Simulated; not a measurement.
# Ba2I2H6Na2, PBE: a self-consistent calculation at fixed positions

Program: an electronic-structure code (development build), plane waves with its own PAW datasets. The cell is a crystal's, with a point defect. It was generated, and needn't be a real material.

## Input

Lengths are in Å, energies in eV and positions fractional. Keys for the starting density, mixing and convergence are left out.

```yaml
crystal:
  lattice:
    - [3.366365, 5.790546, -0.031258]
    - [-3.335831, 5.772917, -0.021978]
    - [-0.0093, -0.030802, 6.682339]
  atoms:
    - { symbol: Ba, position: [0.673711, 0.669622, 0.24599] }
    - { symbol: Ba, position: [0.331536, 0.334196, 0.740397] }
    - { symbol: I, position: [0.332975, 0.333634, 0.238457] }
    - { symbol: I, position: [0.666186, 0.664763, 0.749056] }
    - { symbol: H, position: [0.00148, 0.996762, 0.995469] }
    - { symbol: Na, position: [0.00965, 0.001159, 0.502458] }
    - { symbol: H, position: [0.161307, 0.154364, 0.248635] }
    - { symbol: H, position: [0.84701, 0.311178, 0.748473] }
    - { symbol: H, position: [0.682529, 0.164554, 0.244438] }
    - { symbol: H, position: [0.840857, 0.841718, 0.742687] }
    - { symbol: H, position: [0.164761, 0.686305, 0.261595] }
    - { symbol: Na, position: [0.310101, 0.847263, 0.750736] }
kpoints:
  mp_grid: { grid: [3, 3, 3], shift: [0.5, 0.5, 0.0] }
magnetization:
  spin_polarized: true
scf:
  occupations: { method: methfessel_paxton, width: 0.0148 }
hamiltonian:
  pseudopotentials: { kind: paw }
  xc: pbe
total_charge: 1
basis:
  ecutwfc: 420
```

## Result

- Free energy: -29990.7166 eV per cell, -2499.2264 eV per atom (its zero depends on the PAW datasets)
- Energy extrapolated to zero smearing: -29990.7166 eV per cell
- Valence electrons: 77
- k-points at the start of the run: 14
- Spin: collinear
- Total spin moment of the cell: about 0.5 μB

Electrons near each atom are the smooth valence density's integral over a sphere (radii in Å: Ba 1.40, I 1.40, H 0.66, Na 1.40). The spheres may overlap, only waves up to 11 Å⁻¹ are summed, and the values aren't ionic charges. The spin moments are the program's own, from other spheres that don't overlap.

| Atom | Electrons | Spin moment, μB |
|---|---|---|
| Ba 1 | 7.29 | 0.02 |
| Ba 2 | 7.32 | 0.01 |
| I 3 | 15.08 | 0.02 |
| I 4 | 15.30 | 0.00 |
| H 5 | 0.47 | 0.04 |
| Na 6 | 8.28 | 0.00 |
| H 7 | 0.55 | -0.02 |
| H 8 | 0.58 | 0.01 |
| H 9 | 0.56 | 0.08 |
| H 10 | 0.57 | 0.01 |
| H 11 | 0.56 | 0.08 |
| Na 12 | 8.98 | 0.00 |

Long-wave Fourier components of the smooth valence density, as its integral over the cell times exp(-iG·r), in electrons:

| h k l | d, Å | Re | Im |
|---|---|---|---|
| 0 0 1 | 6.682 | -6.51 | 7.53 |
| 1 0 0 | 5.812 | -13.3 | -6.96 |
| 0 1 0 | 5.785 | -6.93 | 5.77 |
| 1 1 0 | 5.782 | -7.23 | -6.42 |
| 1 0 -1 | 4.401 | 0.73 | 2.51 |
| 1 1 -1 | 4.392 | -26.7 | -3.22 |
| 0 1 -1 | 4.379 | 12.4 | -4.19 |
| 1 0 1 | 4.370 | -14.8 | -2.55 |
| 0 1 1 | 4.369 | -26.1 | 3.23 |
| 1 1 1 | 4.352 | 12.9 | 4.98 |
| 1 -1 0 | 3.351 | 30.6 | -1.77 |
| 2 1 0 | 3.349 | 30.5 | -2.19 |
| 0 0 2 | 3.341 | -33.1 | -2.53 |
| 1 2 0 | 3.334 | 42.4 | -0.77 |

This state isn't known to be the ground state.
